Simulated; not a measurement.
# K2Al2Sn2O8, r2SCAN: a self-consistent calculation at fixed positions

Program: an electronic-structure code (development build), plane waves with its own PAW datasets. The cell is a known structure type with other elements put in, at an estimated volume. It was generated, and needn't be a real material.

## Input

Lengths are in Å, energies in eV and positions fractional. Keys for the starting density, mixing and convergence are left out.

```yaml
crystal:
  lattice:
    - [2.694216, 4.666516, 0.0]
    - [-2.694216, 4.666516, 0.0]
    - [0.0, 0.0, 9.096702]
  atoms:
    - { symbol: K, position: [0.0, 0.0, 0.25] }
    - { symbol: K, position: [0.0, 0.0, 0.75] }
    - { symbol: Al, position: [0.33333, 0.33334, 0.0594] }
    - { symbol: Al, position: [0.66667, 0.66666, 0.5594] }
    - { symbol: Sn, position: [0.33333, 0.33334, 0.4416] }
    - { symbol: Sn, position: [0.66667, 0.66666, 0.9416] }
    - { symbol: O, position: [0.616, 0.395, 0.0] }
    - { symbol: O, position: [0.989, 0.616, 0.0] }
    - { symbol: O, position: [0.395, 0.989, 0.0] }
    - { symbol: O, position: [0.011, 0.605, 0.5] }
    - { symbol: O, position: [0.605, 0.384, 0.5] }
    - { symbol: O, position: [0.384, 0.011, 0.5] }
    - { symbol: O, position: [0.33333, 0.33334, 0.26] }
    - { symbol: O, position: [0.66667, 0.66666, 0.76] }
kpoints:
  mp_grid: { grid: [4, 4, 2], shift: [0.0, 0.0, 0.0] }
magnetization:
  spin_polarized: false
scf:
  occupations: { method: gaussian, width: 0.0144 }
  lower_state_search: "off"
hamiltonian:
  pseudopotentials: { kind: paw }
  xc: r2scan
basis:
  ecutwfc: 500
```

## Result

- Free energy: -20792.4647 eV per cell, -1485.1761 eV per atom (its zero depends on the PAW datasets)
- Energy extrapolated to zero smearing: -20792.4647 eV per cell
- Valence electrons: 100
- k-points at the start of the run: 8
- Spin: not polarised

Electrons near each atom are the smooth valence density's integral over a sphere (radii in Å: K 1.40, Al 1.40, Sn 1.40, O 0.95). The spheres may overlap, only waves up to 11 Å⁻¹ are summed, and the values aren't ionic charges.

| Atom | Electrons |
|---|---|
| K 1 | 7.80 |
| K 2 | 7.80 |
| Al 3 | 3.87 |
| Al 4 | 3.87 |
| Sn 5 | 15.53 |
| Sn 6 | 15.53 |
| O 7 | 6.00 |
| O 8 | 6.00 |
| O 9 | 6.00 |
| O 10 | 6.00 |
| O 11 | 6.00 |
| O 12 | 6.00 |
| O 13 | 6.06 |
| O 14 | 6.06 |

Long-wave Fourier components of the smooth valence density, as its integral over the cell times exp(-iG·r), in electrons:

| h k l | d, Å | Re | Im |
|---|---|---|---|
| 0 1 0 | 4.667 | -9.86 | 0.00 |
| 1 0 0 | 4.667 | -9.86 | 0.00 |
| 1 1 0 | 4.667 | -9.86 | 0.00 |
| 0 0 2 | 4.548 | 26.2 | 13.6 |
| 0 1 1 | 4.152 | -16.2 | 16.3 |
| 0 1 -1 | 4.152 | 16.2 | 16.3 |
| 1 0 1 | 4.152 | -16.2 | 16.3 |
| 1 0 -1 | 4.152 | 16.2 | 16.3 |
| 1 1 1 | 4.152 | 16.2 | -16.3 |
| 1 1 -1 | 4.152 | -16.2 | -16.3 |
| 0 1 2 | 3.257 | -17.9 | -5.97 |
| 0 1 -2 | 3.257 | -17.9 | 5.97 |
| 1 0 2 | 3.257 | -17.9 | -5.97 |
| 1 0 -2 | 3.257 | -17.9 | 5.97 |

This state isn't known to be the ground state.
